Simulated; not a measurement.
# Li4Fe2Si2O8, PBE: a self-consistent calculation at fixed positions

Program: an electronic-structure code (development build), plane waves with its own PAW datasets. The cell is strained, with displaced atoms. It was generated, and needn't be a real material.

## Input

Lengths are in Å, energies in eV and positions fractional. Keys for the starting density, mixing and convergence are left out.

```yaml
crystal:
  lattice:
    - [6.325753, 0.028884, -0.061776]
    - [0.024623, 5.379184, -0.081105]
    - [-0.048929, -0.075356, 5.013947]
  atoms:
    - { symbol: Li, position: [0.255329, 0.316436, 0.01913] }
    - { symbol: Li, position: [0.254137, 0.664944, 0.508041] }
    - { symbol: Li, position: [0.754959, 0.326552, 0.013613] }
    - { symbol: Li, position: [0.756869, 0.682778, 0.497785] }
    - { symbol: Fe, position: [0.503044, 0.826387, 0.985904] }
    - { symbol: Fe, position: [0.01105, 0.167591, 0.492971] }
    - { symbol: Si, position: [0.006093, 0.832967, 0.004892] }
    - { symbol: Si, position: [0.489294, 0.155908, 0.48789] }
    - { symbol: O, position: [0.219024, 0.680822, 0.907614] }
    - { symbol: O, position: [0.274536, 0.310816, 0.381786] }
    - { symbol: O, position: [0.775798, 0.674686, 0.89147] }
    - { symbol: O, position: [0.714379, 0.306876, 0.405463] }
    - { symbol: O, position: [0.995075, 0.121248, 0.922969] }
    - { symbol: O, position: [0.48984, 0.862754, 0.416715] }
    - { symbol: O, position: [0.494763, 0.177414, 0.846452] }
    - { symbol: O, position: [0.998997, 0.827207, 0.352513] }
kpoints:
  mp_grid: { grid: [3, 4, 4], shift: [0.0, 0.5, 0.5] }
magnetization:
  spin_polarized: false
scf:
  occupations: { method: fermi_dirac }
  lower_state_search: "off"
hamiltonian:
  pseudopotentials: { kind: paw }
  xc: pbe
basis:
  ecutwfc: 420
```

## Result

- Free energy: -15599.8354 eV per cell, -974.9897 eV per atom (its zero depends on the PAW datasets)
- Energy extrapolated to zero smearing: -15599.5535 eV per cell
- Valence electrons: 100
- k-points at the start of the run: 24
- Spin: not polarised

Electrons near each atom are the smooth valence density's integral over a sphere (radii in Å: Li 1.40, Fe 1.40, Si 1.40, O 0.95). The spheres may overlap, only waves up to 11 Å⁻¹ are summed, and the values aren't ionic charges.

| Atom | Electrons |
|---|---|
| Li 1 | 3.89 |
| Li 2 | 3.60 |
| Li 3 | 3.60 |
| Li 4 | 3.60 |
| Fe 5 | 15.67 |
| Fe 6 | 15.73 |
| Si 7 | 6.33 |
| Si 8 | 6.30 |
| O 9 | 5.81 |
| O 10 | 5.83 |
| O 11 | 5.74 |
| O 12 | 5.75 |
| O 13 | 5.81 |
| O 14 | 5.82 |
| O 15 | 5.72 |
| O 16 | 5.77 |

Long-wave Fourier components of the smooth valence density, as its integral over the cell times exp(-iG·r), in electrons:

| h k l | d, Å | Re | Im |
|---|---|---|---|
| 1 0 0 | 6.325 | -0.12 | -1.38 |
| 0 1 0 | 5.377 | 15.6 | 0.17 |
| 0 0 1 | 5.011 | 0.17 | -0.40 |
| 1 1 0 | 4.114 | -0.24 | -15.1 |
| 1 -1 0 | 4.079 | 1.70 | 14.0 |
| 1 0 -1 | 3.965 | -15.2 | 3.60 |
| 1 0 1 | 3.892 | -17.4 | -2.00 |
| 0 1 -1 | 3.722 | 1.41 | 20.1 |
| 0 1 1 | 3.613 | -3.11 | 19.6 |
| 1 1 -1 | 3.237 | -8.33 | 1.97 |
| 1 -1 1 | 3.180 | -8.25 | -1.42 |
| 2 0 0 | 3.162 | 18.7 | -1.16 |
| 1 -1 -1 | 3.148 | -8.53 | 2.70 |
| 1 1 1 | 3.126 | -6.92 | -1.25 |

This state isn't known to be the ground state.
